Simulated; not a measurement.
# Yb2Cl2O4H4, a composed functional: a self-consistent calculation at fixed positions

Program: an electronic-structure code (development build), plane waves with its own PAW datasets. The cell is a known structure type with other elements put in, at an estimated volume. It was generated, and needn't be a real material.

## Input

Lengths are in Å, energies in eV and positions fractional. Keys for the starting density, mixing and convergence are left out.

```yaml
crystal:
  lattice:
    - [6.26676616, 0.0, 0.0]
    - [0.0, 3.624559, 0.0]
    - [-1.86371798, 0.0, 6.38294042]
  atoms:
    - { symbol: Yb, position: [0.28392, 0.25, 0.11139] }
    - { symbol: Yb, position: [0.71608, 0.75, 0.88861] }
    - { symbol: Cl, position: [0.2312, 0.75, 0.4264] }
    - { symbol: Cl, position: [0.7688, 0.25, 0.5736] }
    - { symbol: O, position: [0.1063, 0.75, 0.9087] }
    - { symbol: O, position: [0.8937, 0.25, 0.0913] }
    - { symbol: H, position: [0.1304, 0.75, 0.7686] }
    - { symbol: H, position: [0.8696, 0.25, 0.2314] }
    - { symbol: O, position: [0.5479, 0.75, 0.1612] }
    - { symbol: O, position: [0.4521, 0.25, 0.8388] }
    - { symbol: H, position: [0.6557, 0.75, 0.301] }
    - { symbol: H, position: [0.3443, 0.25, 0.699] }
kpoints:
  mp_grid: { grid: [3, 5, 3], shift: [0.5, 0.5, 0.0] }
magnetization:
  spin_polarized: false
scf:
  occupations: { method: cold, width: 0.0839 }
  lower_state_search: "off"
hamiltonian:
  pseudopotentials: { kind: paw }
  xc:
    exchange: { pbe: { weight: 1.0, kappa: 1.048, mu: 0.2156 } }
    correlation: lyp
basis:
  ecutwfc: 420
```

## Result

- Free energy: -32081.7876 eV per cell, -2673.4823 eV per atom (its zero depends on the PAW datasets)
- Energy extrapolated to zero smearing: -32081.8110 eV per cell
- Valence electrons: 90
- k-points at the start of the run: 15
- Spin: not polarised

Electrons near each atom are the smooth valence density's integral over a sphere (radii in Å: Yb 1.40, Cl 1.28, O 0.95, H 0.66). The spheres may overlap, only waves up to 11 Å⁻¹ are summed, and the values aren't ionic charges.

| Atom | Electrons |
|---|---|
| Yb 1 | 21.93 |
| Yb 2 | 21.93 |
| Cl 3 | 6.24 |
| Cl 4 | 6.24 |
| O 5 | 5.86 |
| O 6 | 5.86 |
| H 7 | 1.01 |
| H 8 | 1.01 |
| O 9 | 5.85 |
| O 10 | 5.85 |
| H 11 | 1.01 |
| H 12 | 1.01 |

Long-wave Fourier components of the smooth valence density, as its integral over the cell times exp(-iG·r), in electrons:

| h k l | d, Å | Re | Im |
|---|---|---|---|
| 0 0 1 | 6.383 | 37.3 | 0.00 |
| 1 0 0 | 6.016 | -9.28 | 0.00 |
| 1 0 -1 | 5.159 | 16.2 | 0.00 |
| 1 0 1 | 3.870 | -24.7 | 0.00 |
| 1 0 -2 | 3.217 | 25.0 | 0.00 |
| 0 0 2 | 3.192 | 8.29 | 0.00 |
| 0 1 1 | 3.152 | -15.4 | 0.00 |
| 0 1 -1 | 3.152 | 15.4 | 0.00 |
| 1 1 0 | 3.105 | -22.3 | 0.00 |
| 1 -1 0 | 3.105 | 22.3 | 0.00 |
| 2 0 -1 | 3.073 | -19.4 | 0.00 |
| 2 0 0 | 3.008 | -27.5 | 0.00 |
| 1 1 -1 | 2.966 | -19.2 | 0.00 |
| 1 -1 -1 | 2.966 | 19.2 | 0.00 |

This state isn't known to be the ground state.
